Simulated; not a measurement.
# Ti3O3, HSE06: a self-consistent calculation at fixed positions

Program: an electronic-structure code (development build), plane waves with its own PAW datasets. The cell is a known structure type with other elements put in, then strained and with its atoms displaced. It was generated, and needn't be a real material.

## Input

Lengths are in Å, energies in eV and positions fractional. Keys for the starting density, mixing and convergence are left out.

```yaml
crystal:
  lattice:
    - [4.093537, 0.014443, -0.057685]
    - [0.014443, 4.119231, -0.094306]
    - [-0.057685, -0.094306, 4.028918]
  atoms:
    - { symbol: Ti, position: [0.008522, 0.447675, 0.508022], spin: 1.0 }
    - { symbol: Ti, position: [0.490279, 0.994702, 0.534686], spin: 1.0 }
    - { symbol: Ti, position: [0.522645, 0.459593, 0.008002], spin: 1.0 }
    - { symbol: O, position: [0.51243, 0.99232, 0.011723] }
    - { symbol: O, position: [0.040583, 0.469483, 0.011368] }
    - { symbol: O, position: [0.020748, 0.009454, 0.519725] }
kpoints:
  mp_grid: { grid: [5, 5, 5], shift: [0, 0, 0] }
magnetization:
  spin_polarized: true
scf:
  occupations: { method: fermi_dirac }
hamiltonian:
  pseudopotentials: { kind: paw }
  xc: hse06
basis:
  ecutwfc: 420
```

## Result

- Free energy: -9205.5910 eV per cell, -1534.2652 eV per atom (its zero depends on the PAW datasets)
- Energy extrapolated to zero smearing: -9205.5712 eV per cell
- Valence electrons: 54
- k-points at the start of the run: 63
- Spin: collinear
- Total spin moment of the cell: about 1.8 μB

Electrons near each atom are the smooth valence density's integral over a sphere (radii in Å: Ti 1.40, O 0.95). The spheres may overlap, only waves up to 11 Å⁻¹ are summed, and the values aren't ionic charges. The spin moments are the program's own, from other spheres that don't overlap.

| Atom | Electrons | Spin moment, μB |
|---|---|---|
| Ti 1 | 11.69 | 0.36 |
| Ti 2 | 11.56 | 0.48 |
| Ti 3 | 11.48 | 0.08 |
| O 4 | 5.83 | 0.00 |
| O 5 | 5.81 | 0.00 |
| O 6 | 5.85 | -0.01 |

Long-wave Fourier components of the smooth valence density, as its integral over the cell times exp(-iG·r), in electrons:

| h k l | d, Å | Re | Im |
|---|---|---|---|
| 0 1 0 | 4.116 | -2.97 | -5.95 |
| 1 0 0 | 4.092 | -3.90 | -1.35 |
| 0 0 1 | 4.024 | -3.50 | 1.83 |
| 0 1 -1 | 2.946 | -11.2 | -2.08 |
| 1 1 0 | 2.911 | -11.1 | -2.20 |
| 1 0 -1 | 2.911 | -11.6 | 1.91 |
| 1 -1 0 | 2.893 | -10.7 | 1.76 |
| 1 0 1 | 2.830 | -10.9 | 1.23 |
| 0 1 1 | 2.813 | -10.8 | 1.99 |
| 1 1 -1 | 2.420 | 5.84 | 4.85 |
| 1 -1 1 | 2.363 | 5.69 | -2.78 |
| 1 -1 -1 | 2.335 | 5.59 | -1.10 |
| 1 1 1 | 2.302 | 6.09 | 2.95 |
| 0 2 0 | 2.058 | 22.6 | 7.00 |

This state isn't known to be the ground state. A hybrid can settle in a wrong state on a partly filled d or f shell, so these values are doubtful.
